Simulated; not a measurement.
# Pr4Cu4Cr2, PBE: a self-consistent calculation at fixed positions

Program: an electronic-structure code (development build), plane waves with its own PAW datasets. The cell is a known structure type with other elements put in, at an estimated volume. It was generated, and needn't be a real material.

## Input

Lengths are in Å, energies in eV and positions fractional. Keys for the starting density, mixing and convergence are left out.

```yaml
crystal:
  lattice:
    - [7.68335485, 0.0, 0.0]
    - [0.0, 7.68335485, 0.0]
    - [0.0, 0.0, 3.76878766]
  atoms:
    - { symbol: Pr, position: [0.17159, 0.67159, 0.5], spin: 2.0 }
    - { symbol: Pr, position: [0.32841, 0.17159, 0.5], spin: -2.0 }
    - { symbol: Pr, position: [0.82841, 0.32841, 0.5], spin: 2.0 }
    - { symbol: Pr, position: [0.67159, 0.82841, 0.5], spin: -2.0 }
    - { symbol: Cu, position: [0.37839, 0.87839, 0.0], spin: 1.0 }
    - { symbol: Cu, position: [0.12161, 0.37839, 0.0], spin: -1.0 }
    - { symbol: Cu, position: [0.62161, 0.12161, 0.0], spin: 1.0 }
    - { symbol: Cu, position: [0.87839, 0.62161, 0.0], spin: -1.0 }
    - { symbol: Cr, position: [0.0, 0.0, 0.0], spin: 3.0 }
    - { symbol: Cr, position: [0.5, 0.5, 0.0], spin: -3.0 }
kpoints:
  mp_grid: { grid: [3, 3, 5], shift: [0.5, 0.5, 0.0] }
magnetization:
  spin_polarized: true
scf:
  occupations: { method: gaussian, width: 0.0631 }
hamiltonian:
  pseudopotentials: { kind: paw }
  xc: pbe
basis:
  ecutwfc: 420
```

## Result

- Free energy: -60992.8428 eV per cell, -6099.2843 eV per atom (its zero depends on the PAW datasets)
- Energy extrapolated to zero smearing: -60992.8051 eV per cell
- Valence electrons: 156
- k-points at the start of the run: 15
- Spin: collinear
- Total spin moment of the cell: about 0.0 μB

Electrons near each atom are the smooth valence density's integral over a sphere (radii in Å: Pr 1.40, Cu 1.40, Cr 1.40). The spheres may overlap, only waves up to 11 Å⁻¹ are summed, and the values aren't ionic charges. The spin moments are the program's own, from other spheres that don't overlap.

| Atom | Electrons | Spin moment, μB |
|---|---|---|
| Pr 1 | 10.44 | 2.10 |
| Pr 2 | 10.44 | -2.10 |
| Pr 3 | 10.44 | 2.10 |
| Pr 4 | 10.44 | -2.10 |
| Cu 5 | 18.55 | 0.00 |
| Cu 6 | 18.55 | 0.00 |
| Cu 7 | 18.55 | 0.00 |
| Cu 8 | 18.55 | 0.00 |
| Cr 9 | 12.91 | 3.83 |
| Cr 10 | 12.91 | -3.83 |

Long-wave Fourier components of the smooth valence density, as its integral over the cell times exp(-iG·r), in electrons:

| h k l | d, Å | Re | Im |
|---|---|---|---|
| 1 1 0 | 5.433 | -20.6 | 0.00 |
| 1 -1 0 | 5.433 | -20.6 | 0.00 |
| 0 2 0 | 3.842 | 7.68 | 0.00 |
| 2 0 0 | 3.842 | 7.65 | 0.00 |
| 0 0 1 | 3.769 | 55.5 | 0.00 |
| 1 2 0 | 3.436 | 23.0 | 0.00 |
| 1 -2 0 | 3.436 | -23.0 | 0.00 |
| 2 1 0 | 3.436 | -23.0 | 0.00 |
| 2 -1 0 | 3.436 | 23.0 | 0.00 |
| 1 1 1 | 3.097 | -6.44 | 0.00 |
| 1 1 -1 | 3.097 | -6.44 | 0.00 |
| 1 -1 1 | 3.097 | -6.44 | 0.00 |
| 1 -1 -1 | 3.097 | -6.44 | 0.00 |
| 2 2 0 | 2.716 | 23.4 | 0.00 |

A later search on this cell and these settings reached a state 2.6 meV per atom lower, so the state above isn't the ground state. An open f shell has many self-consistent states, and a run often ends in a higher one.
